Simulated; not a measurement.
# YSbPtIrAuAg, BLYP: a self-consistent calculation at fixed positions

Program: an electronic-structure code (development build), plane waves with its own PAW datasets. The cell is a stack of two films. It was generated, and needn't be a real material.

## Input

Lengths are in Å, energies in eV and positions fractional. Keys for the starting density, mixing and convergence are left out.

```yaml
crystal:
  lattice:
    - [4.438662, -0.001512, 0.004316]
    - [2.218021, 3.854334, 0.0234]
    - [0.007648, 0.043465, 7.848933]
  atoms:
    - { symbol: "Y", position: [0.711427, 0.75683, 0.392949] }
    - { symbol: Sb, position: [0.057687, 0.097736, 0.123361] }
    - { symbol: Pt, position: [0.40205, 0.412022, 0.276815] }
    - { symbol: Ir, position: [0.091454, 0.312831, 0.659589] }
    - { symbol: Au, position: [0.419468, 0.636721, 0.781064] }
    - { symbol: Ag, position: [0.72246, 0.986654, 0.850399] }
kpoints:
  mp_grid: { grid: [5, 5, 3], shift: [0.0, 0.0, 0.5] }
magnetization:
  spin_polarized: false
scf:
  occupations: { method: fermi_dirac }
hamiltonian:
  pseudopotentials: { kind: paw }
  xc: blyp
basis:
  ecutwfc: 420
```

## Result

- Free energy: -55654.4393 eV per cell, -9275.7399 eV per atom (its zero depends on the PAW datasets)
- Energy extrapolated to zero smearing: -55654.3618 eV per cell
- Valence electrons: 99
- k-points at the start of the run: 38
- Spin: not polarised

Electrons near each atom are the smooth valence density's integral over a sphere (radii in Å: Y 1.40, Sb 1.40, Pt 1.40, Ir 1.40, Au 1.40, Ag 1.40). The spheres may overlap, only waves up to 11 Å⁻¹ are summed, and the values aren't ionic charges.

| Atom | Electrons |
|---|---|
| Y 1 | 9.05 |
| Sb 2 | 13.10 |
| Pt 3 | 17.12 |
| Ir 4 | 15.79 |
| Au 5 | 17.99 |
| Ag 6 | 18.22 |

Long-wave Fourier components of the smooth valence density, as its integral over the cell times exp(-iG·r), in electrons:

| h k l | d, Å | Re | Im |
|---|---|---|---|
| 0 0 1 | 7.849 | 4.89 | 12.9 |
| 0 0 2 | 3.924 | -33.6 | 8.67 |
| 0 1 0 | 3.855 | -1.66 | -5.76 |
| 1 0 0 | 3.848 | -7.02 | -3.86 |
| 1 1 0 | 3.846 | 3.90 | 4.47 |
| 0 1 1 | 3.475 | 7.79 | 4.04 |
| 1 1 1 | 3.463 | 16.8 | 0.13 |
| 1 0 -1 | 3.460 | 6.02 | 5.00 |
| 1 0 1 | 3.450 | -4.69 | 3.35 |
| 0 1 -1 | 3.445 | 24.6 | -3.04 |
| 1 1 -1 | 3.443 | 9.48 | 7.21 |
| 0 1 2 | 2.765 | -6.77 | 3.95 |
| 1 1 2 | 2.757 | -33.1 | -6.92 |
| 1 0 -2 | 2.753 | 32.9 | 33.7 |

This state isn't known to be the ground state.
